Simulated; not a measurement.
# Eu2Si2K2S8, r2SCAN: a self-consistent calculation at fixed positions

Program: an electronic-structure code (development build), plane waves with its own PAW datasets. The cell is strained, with displaced atoms. It was generated, and needn't be a real material.

## Input

Lengths are in Å, energies in eV and positions fractional. Keys for the starting density, mixing and convergence are left out.

```yaml
crystal:
  lattice:
    - [6.467032, 0.057061, 0.095743]
    - [0.058446, 6.56246, -0.000553]
    - [-2.51811, -0.023975, 7.895225]
  atoms:
    - { symbol: Eu, position: [0.273188, 0.220108, 0.449869] }
    - { symbol: Eu, position: [0.725923, 0.711567, 0.556242] }
    - { symbol: Si, position: [0.7211, 0.181365, 0.316079] }
    - { symbol: Si, position: [0.289303, 0.696068, 0.688641] }
    - { symbol: K, position: [0.234632, 0.190968, 0.939624] }
    - { symbol: K, position: [0.76878, 0.688202, 0.06779] }
    - { symbol: S, position: [0.511805, 0.937191, 0.725714] }
    - { symbol: S, position: [0.533763, 0.438966, 0.301602] }
    - { symbol: S, position: [0.525709, 0.429442, 0.735518] }
    - { symbol: S, position: [0.462156, 0.928375, 0.277699] }
    - { symbol: S, position: [0.91239, 0.180016, 0.164785] }
    - { symbol: S, position: [0.093704, 0.684798, 0.826361] }
    - { symbol: S, position: [0.080669, 0.635473, 0.432219] }
    - { symbol: S, position: [0.89682, 0.134274, 0.553138] }
kpoints:
  mp_grid: { grid: [3, 3, 3], shift: [0.0, 0.0, 0.0] }
magnetization:
  spin_polarized: false
scf:
  occupations: { method: fermi_dirac }
  lower_state_search: standard
hamiltonian:
  pseudopotentials: { kind: paw }
  xc: r2scan
basis:
  ecutwfc: 500
```

## Result

- Free energy: -29176.5513 eV per cell, -2084.0394 eV per atom (its zero depends on the PAW datasets)
- Energy extrapolated to zero smearing: -29176.5470 eV per cell
- Valence electrons: 108
- k-points at the start of the run: 14
- Spin: not polarised

Electrons near each atom are the smooth valence density's integral over a sphere (radii in Å: Eu 1.40, Si 1.40, K 1.40, S 1.32). The spheres may overlap, only waves up to 11 Å⁻¹ are summed, and the values aren't ionic charges.

| Atom | Electrons |
|---|---|
| Eu 1 | 14.63 |
| Eu 2 | 14.68 |
| Si 3 | 4.48 |
| Si 4 | 4.24 |
| K 5 | 7.82 |
| K 6 | 7.83 |
| S 7 | 5.51 |
| S 8 | 5.59 |
| S 9 | 5.41 |
| S 10 | 5.38 |
| S 11 | 5.55 |
| S 12 | 5.62 |
| S 13 | 5.43 |
| S 14 | 5.59 |

Long-wave Fourier components of the smooth valence density, as its integral over the cell times exp(-iG·r), in electrons:

| h k l | d, Å | Re | Im |
|---|---|---|---|
| 0 0 1 | 7.932 | -25.3 | 0.17 |
| 0 1 0 | 6.562 | -0.52 | 0.08 |
| 1 0 0 | 6.190 | -6.73 | 1.52 |
| 1 0 -1 | 5.755 | 2.81 | 0.35 |
| 0 1 -1 | 5.057 | 12.6 | 2.86 |
| 0 1 1 | 5.054 | -10.9 | -2.41 |
| 1 1 0 | 4.541 | -24.0 | -5.60 |
| 1 -1 0 | 4.465 | 24.0 | -5.80 |
| 1 1 -1 | 4.361 | 11.3 | -1.20 |
| 1 0 1 | 4.311 | 6.81 | -1.84 |
| 1 -1 -1 | 4.293 | -9.59 | -1.65 |
| 0 0 2 | 3.966 | 11.9 | 1.03 |
| 1 0 -2 | 3.890 | -13.3 | 0.56 |
| 1 1 1 | 3.622 | 5.67 | -2.06 |

This state isn't known to be the ground state.
